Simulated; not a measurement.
# RhF6O2, a composed functional: a self-consistent calculation at fixed positions

Program: an electronic-structure code (development build), plane waves with its own PAW datasets. The cell is strained, with displaced atoms. It was generated, and needn't be a real material.

## Input

Lengths are in Å, energies in eV and positions fractional. Keys for the starting density, mixing and convergence are left out.

```yaml
crystal:
  lattice:
    - [5.030431, 0.018949, 0.027481]
    - [1.092615, 5.058644, -0.021085]
    - [0.061634, 1.005159, 4.933255]
  atoms:
    - { symbol: Rh, position: [0.999337, 0.993941, 0.00114] }
    - { symbol: F, position: [0.096879, 0.242767, 0.678872] }
    - { symbol: F, position: [0.909587, 0.762685, 0.342302] }
    - { symbol: O, position: [0.537124, 0.566652, 0.544373] }
    - { symbol: O, position: [0.46146, 0.428876, 0.395031] }
    - { symbol: F, position: [0.206535, 0.6857, 0.911543] }
    - { symbol: F, position: [0.75941, 0.327204, 0.073314] }
    - { symbol: F, position: [0.283435, 0.053511, 0.156673] }
    - { symbol: F, position: [0.695071, 0.950878, 0.809557] }
kpoints:
  mp_grid: { grid: [4, 4, 4], shift: [0.5, 0.5, 0.0] }
magnetization:
  spin_polarized: false
scf:
  occupations: { method: cold, width: 0.0607 }
  lower_state_search: "off"
hamiltonian:
  pseudopotentials: { kind: paw }
  xc: { exchange: rpw86, correlation: lyp }
basis:
  ecutwfc: 420
```

## Result

- Free energy: -12475.7039 eV per cell, -1386.1893 eV per atom (its zero depends on the PAW datasets)
- Energy extrapolated to zero smearing: -12475.7040 eV per cell
- Valence electrons: 71
- k-points at the start of the run: 32
- Spin: not polarised

Electrons near each atom are the smooth valence density's integral over a sphere (radii in Å: Rh 1.40, F 0.96, O 0.95). The spheres may overlap, only waves up to 11 Å⁻¹ are summed, and the values aren't ionic charges.

| Atom | Electrons |
|---|---|
| Rh 1 | 17.06 |
| F 2 | 6.57 |
| F 3 | 6.56 |
| O 4 | 5.64 |
| O 5 | 5.64 |
| F 6 | 6.63 |
| F 7 | 6.57 |
| F 8 | 6.70 |
| F 9 | 6.60 |

Long-wave Fourier components of the smooth valence density, as its integral over the cell times exp(-iG·r), in electrons:

| h k l | d, Å | Re | Im |
|---|---|---|---|
| 0 1 0 | 4.958 | 11.7 | 0.41 |
| 0 0 1 | 4.938 | 15.3 | -0.19 |
| 1 0 0 | 4.912 | 12.9 | -0.17 |
| 1 1 0 | 3.939 | 16.6 | 1.18 |
| 0 1 1 | 3.898 | 20.0 | 0.83 |
| 1 0 -1 | 3.526 | 14.2 | -2.48 |
| 1 0 1 | 3.441 | 14.8 | 0.36 |
| 1 1 1 | 3.304 | 12.7 | -2.75 |
| 0 1 -1 | 3.202 | 17.7 | -2.54 |
| 1 -1 0 | 3.165 | 15.7 | -1.98 |
| 1 1 -1 | 2.895 | 12.3 | 1.65 |
| 1 -1 -1 | 2.852 | 10.0 | 0.24 |
| 1 -1 1 | 2.510 | -24.9 | -4.31 |
| 0 2 0 | 2.479 | 5.34 | 1.39 |

This state isn't known to be the ground state.
